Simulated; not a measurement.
# LaRh3B2, PBE: a self-consistent calculation at fixed positions

Program: an electronic-structure code (development build), plane waves with its own PAW datasets. The cell is a known structure type with other elements put in, at an estimated volume. It was generated, and needn't be a real material.

## Input

Lengths are in Å, energies in eV and positions fractional. Keys for the starting density, mixing and convergence are left out.

```yaml
crystal:
  lattice:
    - [2.784063, 4.80638, 0.0]
    - [2.784063, -4.80638, 0.0]
    - [0.019662, 0.0, -3.218394]
  atoms:
    - { symbol: La, position: [0.0, 0.0, 0.0] }
    - { symbol: Rh, position: [0.5, 0.5, 0.5] }
    - { symbol: Rh, position: [0.5, 0.0, 0.5] }
    - { symbol: Rh, position: [0.0, 0.5, 0.5] }
    - { symbol: B, position: [0.336, 0.664, 0.0] }
    - { symbol: B, position: [0.664, 0.336, 0.0] }
kpoints:
  mp_grid: { grid: [4, 4, 6], shift: [0.0, 0.0, 0.0] }
magnetization:
  spin_polarized: false
scf:
  occupations: { method: fermi_dirac }
  lower_state_search: "off"
hamiltonian:
  pseudopotentials: { kind: paw }
  xc: pbe
basis:
  ecutwfc: 420
```

## Result

- Free energy: -25774.5792 eV per cell, -4295.7632 eV per atom (its zero depends on the PAW datasets)
- Energy extrapolated to zero smearing: -25774.5344 eV per cell
- Valence electrons: 68
- k-points at the start of the run: 34
- Spin: not polarised

Electrons near each atom are the smooth valence density's integral over a sphere (radii in Å: La 1.40, Rh 1.40, B 1.15). The spheres may overlap, only waves up to 11 Å⁻¹ are summed, and the values aren't ionic charges.

| Atom | Electrons |
|---|---|
| La 1 | 8.29 |
| Rh 2 | 16.50 |
| Rh 3 | 16.45 |
| Rh 4 | 16.45 |
| B 5 | 2.81 |
| B 6 | 2.81 |

Long-wave Fourier components of the smooth valence density, as its integral over the cell times exp(-iG·r), in electrons:

| h k l | d, Å | Re | Im |
|---|---|---|---|
| 0 1 0 | 4.818 | -9.18 | 0.00 |
| 1 0 0 | 4.818 | -9.18 | 0.00 |
| 1 -1 0 | 4.806 | -8.99 | 0.00 |
| 0 0 1 | 3.218 | -26.4 | 0.00 |
| 1 1 0 | 2.784 | -4.39 | 0.00 |
| 1 -2 0 | 2.777 | -4.39 | 0.00 |
| 2 -1 0 | 2.777 | -4.39 | 0.00 |
| 0 1 1 | 2.683 | 11.8 | 0.00 |
| 1 0 1 | 2.683 | 11.8 | 0.00 |
| 1 -1 1 | 2.674 | 11.8 | 0.00 |
| 1 -1 -1 | 2.674 | 11.8 | 0.00 |
| 0 1 -1 | 2.670 | 11.7 | 0.00 |
| 1 0 -1 | 2.670 | 11.7 | 0.00 |
| 0 2 0 | 2.409 | 27.3 | 0.00 |

This state isn't known to be the ground state.
